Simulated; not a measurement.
# Tb2Sb2, PBE: a self-consistent calculation at fixed positions

Program: an electronic-structure code (development build), plane waves with its own PAW datasets. The cell is a crystal's, with a point defect. It was generated, and needn't be a real material.

## Input

Lengths are in Å, energies in eV and positions fractional. Keys for the starting density, mixing and convergence are left out.

```yaml
crystal:
  lattice:
    - [-3.223518, 6.383773, 3.038087]
    - [3.049788, -0.096561, 3.057479]
    - [2.987797, 3.091311, -0.03457]
  symmetry: { detect: false, time_reversal: true }
  atoms:
    - { symbol: Tb, position: [0.255863, 0.762718, 0.489523], spin: 6.0 }
    - { symbol: Sb, position: [0.752956, 0.262415, 0.495083] }
    - { symbol: Sb, position: [0.00657, 0.016495, 0.985794] }
    - { symbol: Tb, position: [0.498862, 0.50234, 0.005932], spin: 6.0 }
kpoints:
  mp_grid: { grid: [3, 5, 5], shift: [0.0, 0.5, 0.5] }
magnetization:
  spin_polarized: true
scf:
  occupations: { method: fermi_dirac }
  lower_state_search: standard
hamiltonian:
  pseudopotentials: { kind: paw }
  xc: pbe
basis:
  ecutwfc: 420
```

## Result

- Free energy: -32855.9633 eV per cell, -8213.9908 eV per atom (its zero depends on the PAW datasets)
- Energy extrapolated to zero smearing: -32855.7400 eV per cell
- Valence electrons: 68
- k-points at the start of the run: 38
- Spin: collinear
- Total spin moment of the cell: about 12.4 μB

Electrons near each atom are the smooth valence density's integral over a sphere (radii in Å: Tb 1.40, Sb 1.40). The spheres may overlap, only waves up to 11 Å⁻¹ are summed, and the values aren't ionic charges. The spin moments are the program's own, from other spheres that don't overlap.

| Atom | Electrons | Spin moment, μB |
|---|---|---|
| Tb 1 | 16.90 | 5.91 |
| Sb 2 | 13.10 | 0.01 |
| Sb 3 | 13.10 | 0.01 |
| Tb 4 | 16.89 | 5.91 |

Long-wave Fourier components of the smooth valence density, as its integral over the cell times exp(-iG·r), in electrons:

| h k l | d, Å | Re | Im |
|---|---|---|---|
| 1 0 0 | 7.253 | -4.00 | -4.28 |
| 1 0 1 | 3.760 | -3.18 | 3.83 |
| 0 1 0 | 3.732 | -2.68 | 1.98 |
| 0 1 1 | 3.643 | -2.53 | -2.33 |
| 1 -1 0 | 3.640 | 0.01 | -0.28 |
| 2 0 0 | 3.626 | 0.00 | 0.52 |
| 0 0 1 | 3.547 | -0.02 | -0.72 |
| 1 1 1 | 3.494 | 0.00 | 0.14 |
| 2 0 1 | 3.163 | 42.4 | -0.36 |
| 1 1 0 | 3.070 | 41.2 | -3.62 |
| 1 -1 -1 | 3.059 | 41.2 | 0.44 |
| 2 -1 0 | 2.921 | -2.31 | 2.46 |
| 1 0 -1 | 2.814 | -1.90 | 0.90 |
| 2 1 1 | 2.812 | -2.35 | 2.16 |

This state isn't known to be the ground state. An open f shell has many self-consistent states, and a run often ends in a higher one.
